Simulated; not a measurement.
# Mn2La2P2, a composed functional +U: a self-consistent calculation at fixed positions

Program: an electronic-structure code (development build), plane waves with its own PAW datasets. The cell is a known structure type with other elements put in, then strained and with its atoms displaced. It was generated, and needn't be a real material.

## Input

Lengths are in Å, energies in eV and positions fractional. Keys for the starting density, mixing and convergence are left out.

```yaml
crystal:
  lattice:
    - [4.362479, 0.153805, 0.017022]
    - [0.153805, 4.293495, 0.079373]
    - [0.030532, 0.14237, 7.688469]
  atoms:
    - { symbol: Mn, position: [0.967839, 0.05791, 0.972533] }
    - { symbol: Mn, position: [0.490614, 0.536675, 0.956943] }
    - { symbol: La, position: [0.564994, 0.026064, 0.627725] }
    - { symbol: La, position: [0.991096, 0.541827, 0.339967] }
    - { symbol: P, position: [0.52596, 0.013197, 0.184578] }
    - { symbol: P, position: [0.986449, 0.472709, 0.801568] }
kpoints:
  mp_grid: { grid: [4, 4, 3], shift: [0.5, 0.5, 0.5] }
magnetization:
  spin_polarized: false
scf:
  occupations: { method: fermi_dirac }
  lower_state_search: "off"
hamiltonian:
  pseudopotentials: { kind: paw }
  xc: { exchange: r2scan, correlation: pbe }
  hubbard:
    projectors: all-electron-ortho-atomic
    sites: [{ species: Mn, l: d, u: 4.11, j: 0.92 }]
basis:
  ecutwfc: 500
```

## Result

- Free energy: -21849.0128 eV per cell, -3641.5021 eV per atom (its zero depends on the PAW datasets)
- Energy extrapolated to zero smearing: -21848.9529 eV per cell
- Valence electrons: 62
- k-points at the start of the run: 24
- Spin: not polarised

Electrons near each atom are the smooth valence density's integral over a sphere (radii in Å: Mn 1.40, La 1.40, P 1.39). The spheres may overlap, only waves up to 11 Å⁻¹ are summed, and the values aren't ionic charges.

| Atom | Electrons |
|---|---|
| Mn 1 | 14.38 |
| Mn 2 | 14.19 |
| La 3 | 8.18 |
| La 4 | 8.15 |
| P 5 | 4.44 |
| P 6 | 4.74 |

Eigenvalues of the Hubbard occupation matrices (for one spin):

- Mn 1 3d: 0.07 0.13 0.87 0.92 0.93
- Mn 2 3d: 0.08 0.09 0.90 0.90 0.93

Long-wave Fourier components of the smooth valence density, as its integral over the cell times exp(-iG·r), in electrons:

| h k l | d, Å | Re | Im |
|---|---|---|---|
| 0 0 1 | 7.684 | 19.2 | 5.16 |
| 1 0 0 | 4.354 | 0.28 | 5.54 |
| 0 1 0 | 4.283 | -0.22 | -1.76 |
| 0 0 2 | 3.842 | 14.4 | 9.27 |
| 0 1 1 | 3.801 | 1.29 | 0.24 |
| 1 0 1 | 3.798 | -0.99 | -4.17 |
| 1 0 -1 | 3.779 | 1.72 | 4.59 |
| 0 1 -1 | 3.684 | -2.97 | -4.04 |
| 1 1 0 | 3.168 | 9.56 | -0.41 |
| 1 1 1 | 2.962 | 23.6 | 0.18 |
| 1 -1 0 | 2.951 | 7.93 | 8.44 |
| 0 1 2 | 2.914 | 0.75 | -12.6 |
| 1 1 -1 | 2.897 | 21.7 | -10.2 |
| 1 0 2 | 2.889 | 0.03 | 7.92 |

This state isn't known to be the ground state.
